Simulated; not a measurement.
# O, r2SCAN: a self-consistent calculation at fixed positions

Program: an electronic-structure code (development build), plane waves with its own PAW datasets. The system is an isolated atom, molecule or cluster in a periodic box.

## Input

Lengths are in Å, energies in eV and positions fractional. Keys for the starting density, mixing and convergence are left out.

```yaml
crystal:
  lattice:
    - [9.411746, 0.0, 0.0]
    - [0.0, 9.457134, 0.0]
    - [0.0, 0.0, 11.066234]
  atoms:
    - { symbol: O, position: [0.38564, 0.085873, 0.822532] }
kpoints:
  mp_grid: { grid: [1, 1, 1], shift: [0.0, 0.0, 0.0] }
magnetization:
  spin_polarized: false
scf:
  occupations: { method: fermi_dirac }
  lower_state_search: "off"
hamiltonian:
  pseudopotentials: { kind: paw }
  xc: r2scan
basis:
  ecutwfc: 500
```

## Result

- Free energy: -560.6442 eV per cell, -560.6442 eV per atom (its zero depends on the PAW datasets)
- Energy extrapolated to zero smearing: -560.4533 eV per cell
- Valence electrons: 6
- k-points at the start of the run: 1
- Spin: not polarised

Electrons near each atom are the smooth valence density's integral over a sphere (radii in Å: O 0.95). The spheres may overlap, only waves up to 11 Å⁻¹ are summed, and the values aren't ionic charges.

| Atom | Electrons |
|---|---|
| O 1 | 5.02 |

Long-wave Fourier components of the smooth valence density, as its integral over the cell times exp(-iG·r), in electrons:

| h k l | d, Å | Re | Im |
|---|---|---|---|
| 0 0 1 | 11.066 | 2.57 | 5.23 |
| 0 1 0 | 9.457 | 4.95 | -2.96 |
| 1 0 0 | 9.412 | -4.34 | -3.80 |
| 0 1 1 | 7.189 | 4.71 | 3.05 |
| 0 1 -1 | 7.189 | -0.47 | -5.59 |
| 1 0 1 | 7.169 | 1.46 | -5.42 |
| 1 0 -1 | 7.169 | -5.17 | 2.17 |
| 1 1 0 | 6.671 | -5.46 | -0.99 |
| 1 -1 0 | 6.671 | -1.71 | -5.28 |
| 1 1 1 | 5.713 | -1.48 | -5.19 |
| 1 1 -1 | 5.713 | -3.20 | 4.35 |
| 1 -1 1 | 5.713 | 3.88 | -3.75 |
| 1 -1 -1 | 5.713 | -5.34 | -0.77 |
| 0 0 2 | 5.533 | -3.28 | 4.24 |

This state isn't known to be the ground state.
